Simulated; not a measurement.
# Mn2K2P2, PBE0: a self-consistent calculation at fixed positions

Program: an electronic-structure code (development build), plane waves with its own PAW datasets. The cell matches entry 9008331 of the Crystallography Open Database, at 0.990 times its volume per atom.

## Input

Lengths are in Å, energies in eV and positions fractional. Keys for the starting density, mixing and convergence are left out.

```yaml
crystal:
  lattice:
    - [4.26008745, 0.0, 0.0]
    - [0.0, 4.26008745, 0.0]
    - [0.0, 0.0, 7.64125159]
  atoms:
    - { symbol: Mn, position: [0.0, 0.0, 0.0], spin: 4.5 }
    - { symbol: Mn, position: [0.5, 0.5, 0.0], spin: -4.5 }
    - { symbol: K, position: [0.5, 0.0, 0.644] }
    - { symbol: K, position: [0.0, 0.5, 0.356] }
    - { symbol: P, position: [0.5, 0.0, 0.188] }
    - { symbol: P, position: [0.0, 0.5, 0.812] }
kpoints:
  mp_grid: { grid: [4, 4, 3], shift: [0, 0, 0] }
magnetization:
  spin_polarized: true
scf:
  occupations: { method: fermi_dirac, width: 0.0263 }
hamiltonian:
  pseudopotentials: { kind: paw }
  xc: pbe0
basis:
  ecutwfc: 420
```

## Result

- Free energy: -12390.8500 eV per cell, -2065.1417 eV per atom (its zero depends on the PAW datasets)
- Energy extrapolated to zero smearing: -12390.8500 eV per cell
- Valence electrons: 58
- k-points at the start of the run: 12
- Spin: collinear
- Total spin moment of the cell: about 0.0 μB

Electrons near each atom are the smooth valence density's integral over a sphere (radii in Å: Mn 1.40, K 1.40, P 1.39). The spheres may overlap, only waves up to 11 Å⁻¹ are summed, and the values aren't ionic charges. The spin moments are the program's own, from other spheres that don't overlap.

| Atom | Electrons | Spin moment, μB |
|---|---|---|
| Mn 1 | 14.07 | 4.25 |
| Mn 2 | 14.07 | -4.25 |
| K 3 | 7.87 | 0.00 |
| K 4 | 7.87 | 0.00 |
| P 5 | 4.60 | 0.00 |
| P 6 | 4.60 | 0.00 |

Long-wave Fourier components of the smooth valence density, as its integral over the cell times exp(-iG·r), in electrons:

| h k l | d, Å | Re | Im |
|---|---|---|---|
| 0 0 1 | 7.641 | 21.5 | 0.00 |
| 0 0 2 | 3.821 | 16.3 | 0.00 |
| 0 1 1 | 3.721 | 0.00 | 4.28 |
| 0 1 -1 | 3.721 | 0.00 | -4.28 |
| 1 0 1 | 3.721 | 0.00 | -4.28 |
| 1 0 -1 | 3.721 | 0.00 | 4.28 |
| 1 1 0 | 3.012 | 6.77 | 0.00 |
| 1 -1 0 | 3.012 | 6.77 | 0.00 |
| 0 1 2 | 2.844 | 0.00 | -11.5 |
| 0 1 -2 | 2.844 | 0.00 | 11.5 |
| 1 0 2 | 2.844 | 0.00 | 11.5 |
| 1 0 -2 | 2.844 | 0.00 | -11.5 |
| 1 1 1 | 2.802 | 24.5 | 0.00 |
| 1 1 -1 | 2.802 | 24.5 | 0.00 |

This state isn't known to be the ground state.
